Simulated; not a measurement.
# O8B4Br2La2, a composed functional: a self-consistent calculation at fixed positions

Program: an electronic-structure code (development build), plane waves with its own PAW datasets. The cell is a known structure type with other elements put in, at an estimated volume. It was generated, and needn't be a real material.

## Input

Lengths are in Å, energies in eV and positions fractional. Keys for the starting density, mixing and convergence are left out.

```yaml
crystal:
  lattice:
    - [4.305864, 0.0, 0.0]
    - [2.06814, 6.406538, 0.0]
    - [0.110778, 1.170204, 8.246657]
  atoms:
    - { symbol: O, position: [0.5232, 0.6249, 0.1813] }
    - { symbol: O, position: [0.4768, 0.3751, 0.8187] }
    - { symbol: B, position: [0.4369, 0.4376, 0.1923] }
    - { symbol: B, position: [0.5631, 0.5624, 0.8077] }
    - { symbol: O, position: [0.6348, 0.2359, 0.2072] }
    - { symbol: O, position: [0.3652, 0.7641, 0.7928] }
    - { symbol: B, position: [0.8375, 0.6491, 0.1466] }
    - { symbol: B, position: [0.1625, 0.3509, 0.8534] }
    - { symbol: O, position: [0.1009, 0.464, 0.1761] }
    - { symbol: O, position: [0.8991, 0.536, 0.8239] }
    - { symbol: O, position: [0.8383, 0.8465, 0.081] }
    - { symbol: O, position: [0.1617, 0.1535, 0.919] }
    - { symbol: Br, position: [0.853, 0.79676, 0.45737] }
    - { symbol: Br, position: [0.147, 0.20324, 0.54263] }
    - { symbol: La, position: [0.21524, 0.03111, 0.22261] }
    - { symbol: La, position: [0.78476, 0.96889, 0.77739] }
kpoints:
  mp_grid: { grid: [5, 3, 3], shift: [0.0, 0.5, 0.5] }
magnetization:
  spin_polarized: false
scf:
  occupations: { method: fermi_dirac }
  lower_state_search: "off"
hamiltonian:
  pseudopotentials: { kind: paw }
  xc: { exchange: { rpbe: 0.15, b88: 0.85 }, correlation: pbe }
basis:
  ecutwfc: 420
```

## Result

- Free energy: -23330.8482 eV per cell, -1458.1780 eV per atom (its zero depends on the PAW datasets)
- Energy extrapolated to zero smearing: -23330.8482 eV per cell
- Valence electrons: 96
- k-points at the start of the run: 23
- Spin: not polarised

Electrons near each atom are the smooth valence density's integral over a sphere (radii in Å: O 0.95, B 1.15, Br 1.40, La 1.40). The spheres may overlap, only waves up to 11 Å⁻¹ are summed, and the values aren't ionic charges.

| Atom | Electrons |
|---|---|
| O 1 | 5.99 |
| O 2 | 5.99 |
| B 3 | 5.12 |
| B 4 | 5.12 |
| O 5 | 5.87 |
| O 6 | 5.87 |
| B 7 | 5.03 |
| B 8 | 5.03 |
| O 9 | 6.01 |
| O 10 | 6.01 |
| O 11 | 5.85 |
| O 12 | 5.85 |
| Br 13 | 6.17 |
| Br 14 | 6.17 |
| La 15 | 8.07 |
| La 16 | 8.07 |

Long-wave Fourier components of the smooth valence density, as its integral over the cell times exp(-iG·r), in electrons:

| h k l | d, Å | Re | Im |
|---|---|---|---|
| 0 0 1 | 8.247 | 19.3 | 0.00 |
| 0 1 0 | 6.343 | 1.17 | 0.00 |
| 0 1 1 | 5.408 | -6.03 | 0.00 |
| 0 1 -1 | 4.718 | -4.87 | 0.00 |
| 0 0 2 | 4.123 | -23.6 | 0.00 |
| 1 0 0 | 4.096 | 3.28 | 0.00 |
| 1 1 0 | 4.058 | -6.11 | 0.00 |
| 1 1 1 | 3.730 | 0.99 | 0.00 |
| 1 0 -1 | 3.714 | -1.82 | 0.00 |
| 0 1 2 | 3.703 | 9.85 | 0.00 |
| 1 0 1 | 3.624 | -1.83 | 0.00 |
| 1 1 -1 | 3.558 | -0.91 | 0.00 |
| 0 1 -2 | 3.255 | 4.76 | 0.00 |
| 0 2 0 | 3.171 | -0.49 | 0.00 |

This state isn't known to be the ground state.
